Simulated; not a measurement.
# Ce2B12, PBE: a self-consistent calculation at fixed positions

Program: an electronic-structure code (development build), plane waves with its own PAW datasets. The cell is strained, with displaced atoms. It was generated, and needn't be a real material.

## Input

Lengths are in Å, energies in eV and positions fractional. Keys for the starting density, mixing and convergence are left out.

```yaml
crystal:
  lattice:
    - [8.287182, 0.058227, -0.275654]
    - [0.029114, 4.071368, -0.048414]
    - [-0.137827, -0.048414, 4.172613]
  atoms:
    - { symbol: Ce, position: [0.247996, 0.501007, 0.485702] }
    - { symbol: Ce, position: [0.747744, 0.508607, 0.479426] }
    - { symbol: B, position: [0.003851, 0.017598, 0.302762] }
    - { symbol: B, position: [0.50183, 0.983619, 0.303727] }
    - { symbol: B, position: [0.996871, 0.986425, 0.715112] }
    - { symbol: B, position: [0.50432, 0.9887, 0.687041] }
    - { symbol: B, position: [0.145107, 0.988988, 0.002395] }
    - { symbol: B, position: [0.642467, 0.018644, 0.011546] }
    - { symbol: B, position: [0.347697, 0.998027, 0.967704] }
    - { symbol: B, position: [0.853937, 0.015678, 0.977698] }
    - { symbol: B, position: [0.012955, 0.287908, 0.001589] }
    - { symbol: B, position: [0.50081, 0.285756, 0.996565] }
    - { symbol: B, position: [0.004164, 0.682028, 0.016595] }
    - { symbol: B, position: [0.511581, 0.687226, 0.008158] }
kpoints:
  mp_grid: { grid: [2, 5, 4], shift: [0.5, 0.5, 0.0] }
magnetization:
  spin_polarized: false
scf:
  occupations: { method: fermi_dirac }
  lower_state_search: "off"
hamiltonian:
  pseudopotentials: { kind: paw }
  xc: pbe
basis:
  ecutwfc: 420
```

## Result

- Free energy: -15028.3068 eV per cell, -1073.4505 eV per atom (its zero depends on the PAW datasets)
- Energy extrapolated to zero smearing: -15028.1221 eV per cell
- Valence electrons: 60
- k-points at the start of the run: 20
- Spin: not polarised

Electrons near each atom are the smooth valence density's integral over a sphere (radii in Å: Ce 1.40, B 1.15). The spheres may overlap, only waves up to 11 Å⁻¹ are summed, and the values aren't ionic charges.

| Atom | Electrons |
|---|---|
| Ce 1 | 9.30 |
| Ce 2 | 9.30 |
| B 3 | 3.52 |
| B 4 | 3.62 |
| B 5 | 3.71 |
| B 6 | 3.59 |
| B 7 | 3.78 |
| B 8 | 3.71 |
| B 9 | 3.42 |
| B 10 | 3.52 |
| B 11 | 3.90 |
| B 12 | 3.78 |
| B 13 | 3.57 |
| B 14 | 3.56 |

Long-wave Fourier components of the smooth valence density, as the integral over the cell of the density times exp(-iG·r), in electrons:

| h k l | d, Å | Re | Im |
|---|---|---|---|
| 1 0 0 | 8.273 | 0.03 | -0.08 |
| 0 0 1 | 4.165 | -0.19 | -1.31 |
| 2 0 0 | 4.136 | 0.14 | -1.43 |
| 0 1 0 | 4.070 | -0.22 | 0.20 |
| 1 0 -1 | 3.823 | 0.06 | -0.07 |
| 1 1 0 | 3.671 | -0.11 | -0.30 |
| 1 -1 0 | 3.634 | 0.07 | 0.30 |
| 1 0 1 | 3.625 | 0.71 | -0.13 |
| 2 0 -1 | 3.037 | 12.5 | -1.11 |
| 0 1 -1 | 2.945 | 10.7 | -2.24 |
| 2 1 0 | 2.920 | 11.0 | -0.01 |
| 2 -1 0 | 2.882 | 10.6 | 0.42 |
| 0 1 1 | 2.878 | 10.3 | 0.68 |
| 2 0 1 | 2.843 | 9.64 | 0.25 |

This state isn't known to be the ground state. Spin polarisation was switched off, and a magnetic state may lie much lower.
